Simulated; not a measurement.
# TiS2, PBE: a self-consistent calculation at fixed positions

Program: an electronic-structure code (development build), plane waves with its own PAW datasets. The cell is strained, with displaced atoms. It was generated, and needn't be a real material.

## Input

Lengths are in Å, energies in eV and positions fractional. Keys for the starting density, mixing and convergence are left out.

```yaml
crystal:
  lattice:
    - [2.980654, 1.72721, 0.004846]
    - [2.981251, -1.728239, -0.000829]
    - [1.091333, -0.019683, -11.864907]
  atoms:
    - { symbol: Ti, position: [0.979743, 0.983136, 0.003125] }
    - { symbol: S, position: [0.739918, 0.706168, 0.874355] }
    - { symbol: S, position: [0.246083, 0.34732, 0.118042] }
kpoints:
  mp_grid: { grid: [6, 6, 2], shift: [0.0, 0.0, 0.0] }
magnetization:
  spin_polarized: false
scf:
  occupations: { method: fermi_dirac }
  lower_state_search: "off"
hamiltonian:
  pseudopotentials: { kind: paw }
  xc: pbe
basis:
  ecutwfc: 420
```

## Result

- Free energy: -4307.4262 eV per cell, -1435.8087 eV per atom (its zero depends on the PAW datasets)
- Energy extrapolated to zero smearing: -4307.4219 eV per cell
- Valence electrons: 24
- k-points at the start of the run: 40
- Spin: not polarised

Electrons near each atom are the smooth valence density's integral over a sphere (radii in Å: Ti 1.40, S 1.32). The spheres may overlap, only waves up to 11 Å⁻¹ are summed, and the values aren't ionic charges.

| Atom | Electrons |
|---|---|
| Ti 1 | 11.07 |
| S 2 | 5.30 |
| S 3 | 5.40 |

Long-wave Fourier components of the smooth valence density, as its integral over the cell times exp(-iG·r), in electrons:

| h k l | d, Å | Re | Im |
|---|---|---|---|
| 0 0 1 | 11.866 | 19.7 | -0.02 |
| 0 0 2 | 5.933 | 10.6 | -0.38 |
| 0 0 3 | 3.955 | 3.76 | -0.86 |
| 0 1 0 | 2.986 | 4.92 | 1.16 |
| 1 0 0 | 2.986 | 7.04 | 0.91 |
| 1 1 0 | 2.969 | 2.36 | 2.28 |
| 0 0 4 | 2.966 | 2.07 | -1.04 |
| 1 1 1 | 2.943 | 5.19 | 1.73 |
| 0 1 1 | 2.930 | 2.39 | 1.33 |
| 1 0 1 | 2.926 | 3.52 | 0.52 |
| 1 0 -1 | 2.867 | 10.2 | 1.08 |
| 0 1 -1 | 2.864 | 8.32 | 0.59 |
| 1 1 -1 | 2.820 | 2.17 | 2.43 |
| 1 1 2 | 2.757 | 8.30 | 1.20 |

This state isn't known to be the ground state.
